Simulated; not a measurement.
# CaF2, PBE: a self-consistent calculation at fixed positions

Program: an electronic-structure code (development build), plane waves with its own PAW datasets. The cell matches entry 1000043 of the Crystallography Open Database, at 1.009 times its volume per atom.

## Input

Lengths are in Å, energies in eV and positions fractional. Keys for the starting density, mixing and convergence are left out.

```yaml
crystal:
  lattice:
    - [0.0, 2.739381, 2.739381]
    - [2.739381, 0.0, 2.739381]
    - [2.739381, 2.739381, 0.0]
  atoms:
    - { symbol: Ca, position: [0.0, 0.0, 0.0] }
    - { symbol: F, position: [0.25, 0.25, 0.25] }
    - { symbol: F, position: [0.75, 0.75, 0.75] }
kpoints:
  mp_grid: { grid: [6, 6, 6], shift: [0.0, 0.0, 0.0] }
magnetization:
  spin_polarized: false
scf:
  occupations: { method: fermi_dirac }
  lower_state_search: "off"
hamiltonian:
  pseudopotentials: { kind: paw }
  xc: pbe
basis:
  ecutwfc: 420
```

## Result

- Free energy: -3439.8079 eV per cell, -1146.6026 eV per atom (its zero depends on the PAW datasets)
- Energy extrapolated to zero smearing: -3439.8079 eV per cell
- Valence electrons: 24
- k-points at the start of the run: 16
- Spin: not polarised

Electrons near each atom are the smooth valence density's integral over a sphere (radii in Å: Ca 1.40, F 0.96). The spheres may overlap, only waves up to 11 Å⁻¹ are summed, and the values aren't ionic charges.

| Atom | Electrons |
|---|---|
| Ca 1 | 8.50 |
| F 2 | 6.74 |
| F 3 | 6.74 |

Long-wave Fourier components of the smooth valence density, as its integral over the cell times exp(-iG·r), in electrons:

| h k l | d, Å | Re | Im |
|---|---|---|---|
| 0 0 1 | 3.163 | 5.90 | 0.00 |
| 0 1 0 | 3.163 | 5.90 | 0.00 |
| 1 0 0 | 3.163 | 5.90 | 0.00 |
| 1 1 1 | 3.163 | 5.90 | 0.00 |
| 0 1 1 | 2.739 | -5.33 | 0.00 |
| 1 0 1 | 2.739 | -5.33 | 0.00 |
| 1 1 0 | 2.739 | -5.33 | 0.00 |
| 0 1 -1 | 1.937 | 11.1 | 0.00 |
| 1 0 -1 | 1.937 | 11.1 | 0.00 |
| 1 1 2 | 1.937 | 11.1 | 0.00 |
| 1 -1 0 | 1.937 | 11.1 | 0.00 |
| 1 2 1 | 1.937 | 11.1 | 0.00 |
| 2 1 1 | 1.937 | 11.1 | 0.00 |
| 1 1 -1 | 1.652 | 2.52 | 0.00 |

This state isn't known to be the ground state.
